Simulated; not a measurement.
# Ni2C2O6, a composed functional: a self-consistent calculation at fixed positions

Program: an electronic-structure code (development build), plane waves with its own PAW datasets. The cell is strained, with displaced atoms. It was generated, and needn't be a real material.

## Input

Lengths are in Å, energies in eV and positions fractional. Keys for the starting density, mixing and convergence are left out.

```yaml
crystal:
  lattice:
    - [4.606239, 0.000742, 0.001931]
    - [-2.302477, 3.98023, -0.003322]
    - [-2.300849, 1.323594, 4.899225]
  atoms:
    - { symbol: Ni, position: [0.984872, 0.982161, 0.006262] }
    - { symbol: Ni, position: [0.531025, 0.502964, 0.528719] }
    - { symbol: C, position: [0.23224, 0.745134, 0.754352] }
    - { symbol: C, position: [0.757984, 0.218339, 0.272175] }
    - { symbol: O, position: [0.937837, 0.486135, 0.73702] }
    - { symbol: O, position: [0.551422, 0.77263, 0.760696] }
    - { symbol: O, position: [0.257193, 0.075483, 0.738254] }
    - { symbol: O, position: [0.000559, 0.548703, 0.229339] }
    - { symbol: O, position: [0.508221, 0.262546, 0.267428] }
    - { symbol: O, position: [0.767306, 0.98465, 0.248842] }
kpoints:
  mp_grid: { grid: [5, 5, 4], shift: [0.5, 0.0, 0.0] }
magnetization:
  spin_polarized: false
scf:
  occupations: { method: fermi_dirac }
  lower_state_search: "off"
hamiltonian:
  pseudopotentials: { kind: paw }
  xc: { exchange: r2scan, correlation: pbe }
basis:
  ecutwfc: 500
```

## Result

- Free energy: -15597.1178 eV per cell, -1559.7118 eV per atom (its zero depends on the PAW datasets)
- Energy extrapolated to zero smearing: -15596.9932 eV per cell
- Valence electrons: 80
- k-points at the start of the run: 51
- Spin: not polarised

Electrons near each atom are the smooth valence density's integral over a sphere (radii in Å: Ni 1.38, C 1.06, O 0.95). The spheres may overlap, only waves up to 11 Å⁻¹ are summed, and the values aren't ionic charges.

| Atom | Electrons |
|---|---|
| Ni 1 | 17.78 |
| Ni 2 | 17.99 |
| C 3 | 5.10 |
| C 4 | 6.44 |
| O 5 | 6.05 |
| O 6 | 5.86 |
| O 7 | 5.83 |
| O 8 | 5.94 |
| O 9 | 6.05 |
| O 10 | 6.22 |

Long-wave Fourier components of the smooth valence density, as the integral over the cell of the density times exp(-iG·r), in electrons:

| h k l | d, Å | Re | Im |
|---|---|---|---|
| 0 0 1 | 4.901 | -0.40 | 2.17 |
| 1 0 0 | 3.849 | 0.79 | 8.01 |
| 1 -1 -1 | 3.846 | -0.40 | -0.43 |
| 0 1 0 | 3.843 | 0.30 | 1.20 |
| 1 -1 0 | 3.506 | 18.8 | -5.07 |
| 1 0 -1 | 3.505 | 18.1 | 2.40 |
| 0 1 1 | 3.499 | 18.4 | -0.33 |
| 1 0 1 | 2.703 | 34.1 | -4.62 |
| 0 1 -1 | 2.702 | 32.6 | 5.49 |
| 1 -1 -2 | 2.700 | 33.8 | 3.97 |
| 0 0 2 | 2.450 | -2.12 | -5.62 |
| 1 -1 1 | 2.368 | 0.83 | 5.67 |
| 1 0 -2 | 2.366 | 0.41 | 0.06 |
| 0 1 2 | 2.364 | 1.08 | 6.40 |

This state isn't known to be the ground state. Spin polarisation was switched off, and a magnetic state may lie much lower.
